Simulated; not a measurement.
# GeBaAg2Se3S, HSE06: a self-consistent calculation at fixed positions

Program: an electronic-structure code (development build), plane waves with its own PAW datasets. The cell is a crystal's, with a point defect. It was generated, and needn't be a real material.

## Input

Lengths are in Å, energies in eV and positions fractional. Keys for the starting density, mixing and convergence are left out.

```yaml
crystal:
  lattice:
    - [-3.492589, 3.601851, 4.079101]
    - [3.449316, -3.643973, 4.079163]
    - [3.529827, 3.68016, -4.11617]
  atoms:
    - { symbol: Ge, position: [0.504613, 0.475905, 0.991121] }
    - { symbol: Ba, position: [0.004076, 0.989404, 0.009254] }
    - { symbol: Ag, position: [0.680954, 0.194705, 0.473602] }
    - { symbol: Ag, position: [0.311584, 0.793186, 0.535115] }
    - { symbol: Se, position: [0.890871, 0.886872, 0.421352] }
    - { symbol: S, position: [0.471266, 0.467675, 0.663269] }
    - { symbol: Se, position: [0.116377, 0.57691, 0.004492] }
    - { symbol: Se, position: [0.501526, 0.123357, 0.959409] }
kpoints:
  mp_grid: { grid: [2, 2, 2], shift: [0, 0, 0] }
magnetization:
  spin_polarized: false
scf:
  occupations: { method: fermi_dirac }
hamiltonian:
  pseudopotentials: { kind: paw }
  xc: hse06
total_charge: 1
basis:
  ecutwfc: 420
```

## Result

The hybrid ran on the mesh above. Its free energy and density were then corrected to a 4×4×4 mesh, by adding the change that a PBE run showed between the two meshes.

- Free energy: -42764.5490 eV per cell, -5345.5686 eV per atom (its zero depends on the PAW datasets)
- Valence electrons: 115
- k-points at the start of the run: 8
- Spin: not polarised

Electrons near each atom are the smooth valence density's integral over a sphere (radii in Å: Ge 1.40, Ba 1.40, Ag 1.40, Se 1.40, S 1.32). The spheres may overlap, only waves up to 11 Å⁻¹ are summed, and the values aren't ionic charges.

| Atom | Electrons |
|---|---|
| Ge 1 | 13.20 |
| Ba 2 | 7.30 |
| Ag 3 | 17.87 |
| Ag 4 | 18.08 |
| Se 5 | 14.90 |
| S 6 | 5.45 |
| Se 7 | 14.89 |
| Se 8 | 15.33 |

Long-wave Fourier components of the smooth valence density, as its integral over the cell times exp(-iG·r), in electrons:

| h k l | d, Å | Re | Im |
|---|---|---|---|
| 0 1 -1 | 5.460 | -26.7 | -4.94 |
| 1 0 0 | 5.405 | -15.8 | -1.32 |
| 1 0 -1 | 5.331 | -13.1 | -2.11 |
| 0 1 0 | 5.276 | 8.41 | 3.91 |
| 0 0 1 | 5.064 | -0.88 | 1.61 |
| 1 -1 0 | 5.013 | -19.2 | -8.84 |
| 1 1 -1 | 4.079 | -29.3 | 7.96 |
| 1 -1 1 | 3.641 | 11.5 | -12.7 |
| 1 -1 -1 | 3.489 | 7.95 | -2.33 |
| 1 1 -2 | 3.200 | 38.8 | 31.2 |
| 2 0 -1 | 3.165 | 39.3 | -25.2 |
| 0 2 -1 | 3.163 | 33.8 | -26.2 |
| 1 1 0 | 3.154 | 25.8 | 33.1 |
| 0 1 -2 | 3.027 | -2.80 | -11.1 |

This state isn't known to be the ground state.
